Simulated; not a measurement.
# K3CsCo2O4, PBE: a self-consistent calculation at fixed positions

Program: an electronic-structure code (development build), plane waves with its own PAW datasets. The cell is a crystal's, with a point defect. It was generated, and needn't be a real material.

## Input

Lengths are in Å, energies in eV and positions fractional. Keys for the starting density, mixing and convergence are left out.

```yaml
crystal:
  lattice:
    - [-0.156872, 8.001489, 0.229942]
    - [3.840917, -0.078436, -0.073598]
    - [2.000761, 1.774445, -6.346398]
  atoms:
    - { symbol: K, position: [0.334024, 0.67007, 0.683949] }
    - { symbol: K, position: [0.833016, 0.64607, 0.687972] }
    - { symbol: Cs, position: [0.167961, 0.346883, 0.315669] }
    - { symbol: K, position: [0.665813, 0.349093, 0.312782] }
    - { symbol: Co, position: [0.998918, 0.005137, 0.003948] }
    - { symbol: Co, position: [0.500327, 0.012329, 0.997817] }
    - { symbol: O, position: [0.436345, 0.880303, 0.255905] }
    - { symbol: O, position: [0.933894, 0.880272, 0.263629] }
    - { symbol: O, position: [0.072904, 0.114128, 0.744505] }
    - { symbol: O, position: [0.566555, 0.1366, 0.734615] }
kpoints:
  mp_grid: { grid: [3, 5, 3], shift: [0.5, 0.0, 0.0] }
magnetization:
  spin_polarized: false
scf:
  occupations: { method: fermi_dirac }
  lower_state_search: "off"
hamiltonian:
  pseudopotentials: { kind: paw }
  xc: pbe
basis:
  ecutwfc: 420
```

## Result

- Free energy: -22805.5364 eV per cell, -2280.5536 eV per atom (its zero depends on the PAW datasets)
- Energy extrapolated to zero smearing: -22805.3054 eV per cell
- Valence electrons: 94
- k-points at the start of the run: 23
- Spin: not polarised

Electrons near each atom are the smooth valence density's integral over a sphere (radii in Å: K 1.40, Cs 1.40, Co 1.39, O 0.95). The spheres may overlap, only waves up to 11 Å⁻¹ are summed, and the values aren't ionic charges.

| Atom | Electrons |
|---|---|
| K 1 | 7.88 |
| K 2 | 7.88 |
| Cs 3 | 6.78 |
| K 4 | 7.88 |
| Co 5 | 18.00 |
| Co 6 | 17.99 |
| O 7 | 5.70 |
| O 8 | 5.69 |
| O 9 | 5.68 |
| O 10 | 5.66 |

Long-wave Fourier components of the smooth valence density, as its integral over the cell times exp(-iG·r), in electrons:

| h k l | d, Å | Re | Im |
|---|---|---|---|
| 1 0 0 | 7.747 | -0.54 | 0.45 |
| 0 0 1 | 6.356 | 18.5 | 0.55 |
| 1 0 1 | 5.654 | 1.26 | -0.25 |
| 1 0 -1 | 4.404 | -0.87 | -0.41 |
| 2 0 0 | 3.873 | 30.0 | 1.10 |
| 2 0 1 | 3.749 | 28.3 | -1.71 |
| 0 1 1 | 3.710 | 28.4 | -3.00 |
| 0 1 0 | 3.637 | 29.2 | -0.12 |
| 1 -1 0 | 3.451 | -1.01 | -3.31 |
| 1 1 1 | 3.381 | -0.28 | -1.09 |
| 1 -1 -1 | 3.313 | 1.00 | 0.61 |
| 1 0 2 | 3.237 | -0.41 | -1.76 |
| 0 0 2 | 3.178 | -5.97 | -1.77 |
| 1 1 0 | 3.153 | 2.42 | -0.12 |

This state isn't known to be the ground state.
